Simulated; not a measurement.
# Os2P4, PBE: a self-consistent calculation at fixed positions

Program: an electronic-structure code (development build), plane waves with its own PAW datasets. The cell is a known structure type with other elements put in, at an estimated volume. It was generated, and needn't be a real material.

## Input

Lengths are in Å, energies in eV and positions fractional. Keys for the starting density, mixing and convergence are left out.

```yaml
crystal:
  lattice:
    - [0.0, 4.68644, 0.0]
    - [0.0, -2.34322, 4.324081]
    - [4.074434, 2.34322, 0.0]
  atoms:
    - { symbol: Os, position: [0.0, 0.0, 0.0] }
    - { symbol: Os, position: [0.25, 0.5, 0.5] }
    - { symbol: P, position: [0.67, 0.0, 0.66] }
    - { symbol: P, position: [0.33, 0.0, 0.34] }
    - { symbol: P, position: [0.58, 0.5, 0.84] }
    - { symbol: P, position: [0.92, 0.5, 0.16] }
kpoints:
  mp_grid: { grid: [5, 4, 5], shift: [0.0, 0.0, 0.5] }
magnetization:
  spin_polarized: false
scf:
  occupations: { method: fermi_dirac }
  lower_state_search: "off"
hamiltonian:
  pseudopotentials: { kind: paw }
  xc: pbe
basis:
  ecutwfc: 420
```

## Result

- Free energy: -25788.0103 eV per cell, -4298.0017 eV per atom (its zero depends on the PAW datasets)
- Energy extrapolated to zero smearing: -25787.9532 eV per cell
- Valence electrons: 52
- k-points at the start of the run: 33
- Spin: not polarised

Electrons near each atom are the smooth valence density's integral over a sphere (radii in Å: Os 1.40, P 1.39). The spheres may overlap, only waves up to 11 Å⁻¹ are summed, and the values aren't ionic charges.

| Atom | Electrons |
|---|---|
| Os 1 | 14.93 |
| Os 2 | 14.93 |
| P 3 | 4.78 |
| P 4 | 4.78 |
| P 5 | 4.78 |
| P 6 | 4.78 |

Long-wave Fourier components of the smooth valence density, as the integral over the cell of the density times exp(-iG·r), in electrons:

| h k l | d, Å | Re | Im |
|---|---|---|---|
| 1 0 0 | 3.677 | 8.45 | -8.45 |
| 1 0 1 | 3.677 | 8.45 | 8.45 |
| 1 -1 0 | 3.677 | 8.45 | 8.45 |
| 1 -1 1 | 3.677 | 8.45 | -8.45 |
| 0 1 1 | 2.965 | 14.4 | 0.00 |
| 0 1 -1 | 2.965 | 14.4 | 0.00 |
| 1 1 0 | 2.351 | 5.87 | 5.87 |
| 1 1 1 | 2.351 | 5.87 | -5.87 |
| 1 -2 0 | 2.351 | 5.87 | -5.87 |
| 1 -2 1 | 2.351 | 5.87 | 5.87 |
| 1 0 2 | 2.268 | 7.77 | -7.77 |
| 1 0 -1 | 2.268 | 7.77 | 7.77 |
| 1 -1 2 | 2.268 | 7.77 | 7.77 |
| 1 -1 -1 | 2.268 | 7.77 | -7.77 |

This state isn't known to be the ground state.
